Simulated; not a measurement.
# Ta2O5, a composed functional: a self-consistent calculation at fixed positions

Program: an electronic-structure code (development build), plane waves with its own PAW datasets. The cell matches entry 2102124 of the Crystallography Open Database, at 1.000 times its volume per atom.

## Input

Lengths are in Å, energies in eV and positions fractional. Keys for the starting density, mixing and convergence are left out.

```yaml
crystal:
  lattice:
    - [2.6126, 2.34955, 0.0]
    - [2.6126, -2.34955, 0.0]
    - [1.82822, 0.0, -5.56057]
  atoms:
    - { symbol: Ta, position: [0.2172, 0.2172, 0.7304] }
    - { symbol: Ta, position: [0.7828, 0.7828, 0.2696] }
    - { symbol: O, position: [0.353, 0.025, 0.066] }
    - { symbol: O, position: [0.975, 0.647, 0.934] }
    - { symbol: O, position: [0.771, 0.409, 0.677] }
    - { symbol: O, position: [0.591, 0.229, 0.323] }
    - { symbol: O, position: [0.201, 0.799, 0.5] }
kpoints:
  mp_grid: { grid: [4, 4, 2], shift: [0, 0, 0] }
magnetization:
  spin_polarized: false
scf:
  occupations: { method: fermi_dirac, width: 0.1448 }
hamiltonian:
  pseudopotentials: { kind: paw }
  xc:
    exchange: hjs_pbesol
    correlation: pbesol
    exx: { coeff: 0.346, omega: 0.266 }
basis:
  ecutwfc: 420
```

## Result

The hybrid ran on the mesh above. Its free energy and density were then corrected to a 5×5×3 mesh, by adding the change that a PBEsol run showed between the two meshes.

- Free energy: -22522.5374 eV per cell, -3217.5053 eV per atom (its zero depends on the PAW datasets)
- Valence electrons: 56
- k-points at the start of the run: 14
- Spin: not polarised

Electrons near each atom are the smooth valence density's integral over a sphere (radii in Å: Ta 1.40, O 0.95). The spheres may overlap, only waves up to 11 Å⁻¹ are summed, and the values aren't ionic charges.

| Atom | Electrons |
|---|---|
| Ta 1 | 11.92 |
| Ta 2 | 11.92 |
| O 3 | 5.80 |
| O 4 | 5.80 |
| O 5 | 6.05 |
| O 6 | 6.05 |
| O 7 | 5.86 |

Long-wave Fourier components of the smooth valence density, as its integral over the cell times exp(-iG·r), in electrons:

| h k l | d, Å | Re | Im |
|---|---|---|---|
| 0 0 1 | 5.561 | -2.64 | 0.00 |
| 0 1 0 | 3.413 | 2.85 | 0.33 |
| 1 0 0 | 3.413 | 2.85 | -0.33 |
| 0 1 1 | 3.235 | 10.9 | -5.67 |
| 1 0 1 | 3.235 | 10.9 | 5.67 |
| 0 0 2 | 2.780 | -6.31 | 0.00 |
| 0 1 -1 | 2.665 | -6.26 | 7.75 |
| 1 0 -1 | 2.665 | -6.26 | -7.75 |
| 1 1 1 | 2.587 | -1.36 | 0.00 |
| 1 1 0 | 2.482 | -7.42 | 0.00 |
| 0 1 2 | 2.425 | -1.89 | 7.61 |
| 1 0 2 | 2.425 | -1.89 | -7.61 |
| 1 -1 0 | 2.350 | -2.18 | -14.4 |
| 1 1 2 | 2.229 | -3.73 | 0.00 |

This state isn't known to be the ground state.
